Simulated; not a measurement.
# AsCa3Cl3, PBE: a self-consistent calculation at fixed positions

Program: an electronic-structure code (development build), plane waves with its own PAW datasets. The cell is disordered. It was generated, and needn't be a real material.

## Input

Lengths are in Å, energies in eV and positions fractional. Keys for the starting density, mixing and convergence are left out.

```yaml
crystal:
  lattice:
    - [6.200271, -0.159686, 0.242983]
    - [-0.589221, 5.956857, -1.499452]
    - [0.863157, 0.842832, 5.443387]
  atoms:
    - { symbol: As, position: [0.671345, 0.028585, 0.826597] }
    - { symbol: Ca, position: [0.467398, 0.495562, 0.812254] }
    - { symbol: Ca, position: [0.207968, 0.911002, 0.598868] }
    - { symbol: Ca, position: [0.744658, 0.776012, 0.285652] }
    - { symbol: Cl, position: [0.0668, 0.422258, 0.228116] }
    - { symbol: Cl, position: [0.999966, 0.351023, 0.68836] }
    - { symbol: Cl, position: [0.655124, 0.260264, 0.314368] }
kpoints:
  mp_grid: { grid: [3, 3, 4], shift: [0.0, 0.0, 0.5] }
magnetization:
  spin_polarized: false
scf:
  occupations: { method: fermi_dirac }
  lower_state_search: "off"
hamiltonian:
  pseudopotentials: { kind: paw }
  xc: pbe
basis:
  ecutwfc: 420
```

## Result

- Free energy: -13550.9607 eV per cell, -1935.8515 eV per atom (its zero depends on the PAW datasets)
- Energy extrapolated to zero smearing: -13550.9513 eV per cell
- Valence electrons: 66
- k-points at the start of the run: 18
- Spin: not polarised

Electrons near each atom are the smooth valence density's integral over a sphere (radii in Å: As 1.40, Ca 1.40, Cl 1.28). The spheres may overlap, only waves up to 11 Å⁻¹ are summed, and the values aren't ionic charges.

| Atom | Electrons |
|---|---|
| As 1 | 13.80 |
| Ca 2 | 8.30 |
| Ca 3 | 8.26 |
| Ca 4 | 8.33 |
| Cl 5 | 6.21 |
| Cl 6 | 6.21 |
| Cl 7 | 6.20 |

Long-wave Fourier components of the smooth valence density, as its integral over the cell times exp(-iG·r), in electrons:

| h k l | d, Å | Re | Im |
|---|---|---|---|
| 0 1 0 | 6.097 | 4.09 | -3.81 |
| 1 0 0 | 6.057 | -4.59 | 13.0 |
| 0 0 1 | 5.456 | -2.67 | 10.2 |
| 1 -1 0 | 4.561 | -6.22 | 11.0 |
| 1 0 1 | 4.468 | -2.46 | -1.20 |
| 0 1 -1 | 4.246 | -4.90 | -10.9 |
| 1 1 0 | 4.074 | -2.76 | 7.43 |
| 0 1 1 | 3.906 | 1.73 | 5.86 |
| 1 -1 1 | 3.896 | -5.44 | 5.69 |
| 1 0 -1 | 3.737 | -10.2 | 13.0 |
| 1 1 1 | 3.369 | -5.09 | 18.3 |
| 1 -1 -1 | 3.203 | 6.87 | 12.7 |
| 1 1 -1 | 3.169 | -0.09 | -0.74 |
| 0 2 0 | 3.049 | 9.53 | 10.7 |

This state isn't known to be the ground state.
